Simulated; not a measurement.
# CoScF6, a composed functional: a self-consistent calculation at fixed positions

Program: an electronic-structure code (development build), plane waves with its own PAW datasets. The cell is a known structure type with other elements put in, then strained and with its atoms displaced. It was generated, and needn't be a real material.

## Input

Lengths are in Å, energies in eV and positions fractional. Keys for the starting density, mixing and convergence are left out.

```yaml
crystal:
  lattice:
    - [5.459392, -0.002225, 0.001636]
    - [-2.731623, 4.728172, -0.009009]
    - [-2.728944, 1.568735, 4.659844]
  atoms:
    - { symbol: Co, position: [0.94959, 8.4e-05, 0.012828] }
    - { symbol: Sc, position: [0.492288, 0.523208, 0.479378] }
    - { symbol: F, position: [0.21394, 0.298685, 0.233948] }
    - { symbol: F, position: [0.735534, 0.665613, 0.223144] }
    - { symbol: F, position: [0.349791, 0.855549, 0.211034] }
    - { symbol: F, position: [0.851584, 0.724252, 0.776641] }
    - { symbol: F, position: [0.252287, 0.311656, 0.785339] }
    - { symbol: F, position: [0.579384, 0.134477, 0.713694] }
kpoints:
  mp_grid: { grid: [3, 3, 2], shift: [0, 0, 0] }
magnetization:
  spin_polarized: false
scf:
  occupations: { method: fermi_dirac }
hamiltonian:
  pseudopotentials: { kind: paw }
  xc:
    exchange: pbe
    correlation: pbe
    exx: { coeff: 0.451, omega: 0.102 }
basis:
  ecutwfc: 420
```

## Result

The hybrid ran on the mesh above. Its free energy and density were then corrected to a 4×4×4 mesh, by adding the change that a PBE run showed between the two meshes.

- Free energy: -12112.7429 eV per cell, -1514.0929 eV per atom (its zero depends on the PAW datasets)
- Valence electrons: 70
- k-points at the start of the run: 10
- Spin: not polarised

Electrons near each atom are the smooth valence density's integral over a sphere (radii in Å: Co 1.39, Sc 1.40, F 0.96). The spheres may overlap, only waves up to 11 Å⁻¹ are summed, and the values aren't ionic charges.

| Atom | Electrons |
|---|---|
| Co 1 | 16.16 |
| Sc 2 | 10.07 |
| F 3 | 6.82 |
| F 4 | 6.81 |
| F 5 | 6.76 |
| F 6 | 6.74 |
| F 7 | 6.74 |
| F 8 | 6.74 |

Long-wave Fourier components of the smooth valence density, as its integral over the cell times exp(-iG·r), in electrons:

| h k l | d, Å | Re | Im |
|---|---|---|---|
| 0 0 1 | 4.663 | 10.6 | -2.16 |
| 0 1 0 | 4.483 | 5.85 | 1.19 |
| 1 -1 -1 | 4.477 | 3.77 | 5.50 |
| 1 0 0 | 4.476 | 0.65 | 0.66 |
| 1 -1 0 | 3.922 | 28.9 | 1.63 |
| 1 0 -1 | 3.918 | 27.2 | 1.62 |
| 0 1 1 | 3.910 | 27.4 | 3.05 |
| 0 1 -1 | 2.816 | 8.98 | -0.37 |
| 1 0 1 | 2.810 | 12.4 | 2.94 |
| 1 -1 -2 | 2.809 | 9.07 | 2.63 |
| 1 -2 -1 | 2.730 | 4.83 | 6.25 |
| 2 -1 -1 | 2.730 | 5.76 | 5.23 |
| 1 1 0 | 2.728 | -2.00 | 4.97 |
| 1 -1 1 | 2.410 | 11.8 | 0.49 |

This state isn't known to be the ground state.
